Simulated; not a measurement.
# AgBi2F12, a composed functional: a self-consistent calculation at fixed positions

Program: an electronic-structure code (development build), plane waves with its own PAW datasets. The cell is a known structure type with other elements put in, then strained and with its atoms displaced. It was generated, and needn't be a real material.

## Input

Lengths are in Å, energies in eV and positions fractional. Keys for the starting density, mixing and convergence are left out.

```yaml
crystal:
  lattice:
    - [5.469841, -0.044206, -0.006142]
    - [2.350872, 5.159364, 0.015771]
    - [0.127755, 2.433523, 8.876565]
  atoms:
    - { symbol: Ag, position: [0.484184, 0.487268, 0.508838] }
    - { symbol: Bi, position: [0.740716, 0.024404, 0.230027] }
    - { symbol: Bi, position: [0.280716, 0.012618, 0.754292] }
    - { symbol: F, position: [0.353624, 0.205182, 0.22887] }
    - { symbol: F, position: [0.660179, 0.786714, 0.760281] }
    - { symbol: F, position: [0.789527, 0.234486, 0.362096] }
    - { symbol: F, position: [0.248113, 0.752331, 0.660146] }
    - { symbol: F, position: [0.722328, 0.789547, 0.13495] }
    - { symbol: F, position: [0.341373, 0.211935, 0.881063] }
    - { symbol: F, position: [0.818071, 0.231193, 0.077981] }
    - { symbol: F, position: [0.188061, 0.782763, 0.935989] }
    - { symbol: F, position: [0.695516, 0.780811, 0.446225] }
    - { symbol: F, position: [0.309344, 0.225848, 0.572825] }
    - { symbol: F, position: [0.13197, 0.82182, 0.304219] }
    - { symbol: F, position: [0.909234, 0.205259, 0.692999] }
kpoints:
  mp_grid: { grid: [4, 4, 2], shift: [0.0, 0.0, 0.5] }
magnetization:
  spin_polarized: false
scf:
  occupations: { method: fermi_dirac }
  lower_state_search: "off"
hamiltonian:
  pseudopotentials: { kind: paw }
  xc: { exchange: r2scan, correlation: pbesol }
basis:
  ecutwfc: 500
```

## Result

- Free energy: -42189.7259 eV per cell, -2812.6484 eV per atom (its zero depends on the PAW datasets)
- Energy extrapolated to zero smearing: -42189.6424 eV per cell
- Valence electrons: 133
- k-points at the start of the run: 16
- Spin: not polarised

Electrons near each atom are the smooth valence density's integral over a sphere (radii in Å: Ag 1.40, Bi 1.40, F 0.96). The spheres may overlap, only waves up to 11 Å⁻¹ are summed, and the values aren't ionic charges.

| Atom | Electrons |
|---|---|
| Ag 1 | 17.64 |
| Bi 2 | 14.03 |
| Bi 3 | 13.81 |
| F 4 | 6.75 |
| F 5 | 6.75 |
| F 6 | 6.74 |
| F 7 | 6.77 |
| F 8 | 6.84 |
| F 9 | 6.75 |
| F 10 | 6.89 |
| F 11 | 6.68 |
| F 12 | 6.67 |
| F 13 | 6.87 |
| F 14 | 6.75 |
| F 15 | 6.81 |

Long-wave Fourier components of the smooth valence density, as its integral over the cell times exp(-iG·r), in electrons:

| h k l | d, Å | Re | Im |
|---|---|---|---|
| 0 0 1 | 8.868 | -17.7 | 1.38 |
| 0 1 0 | 4.989 | 22.2 | -4.10 |
| 1 0 0 | 4.970 | -18.3 | -1.64 |
| 0 1 1 | 4.952 | 13.7 | -1.40 |
| 1 1 0 | 4.614 | 12.4 | 2.20 |
| 1 0 -1 | 4.538 | -15.2 | 5.60 |
| 0 0 2 | 4.434 | -14.7 | -5.77 |
| 1 1 1 | 4.376 | 12.5 | -3.25 |
| 1 0 1 | 4.157 | 44.3 | -2.59 |
| 0 1 -1 | 3.922 | 19.8 | 3.12 |
| 0 1 2 | 3.869 | -41.3 | 0.77 |
| 1 1 -1 | 3.859 | -36.6 | 4.51 |
| 1 0 -2 | 3.491 | -17.7 | -0.55 |
| 1 1 2 | 3.473 | 12.7 | 4.60 |

This state isn't known to be the ground state.
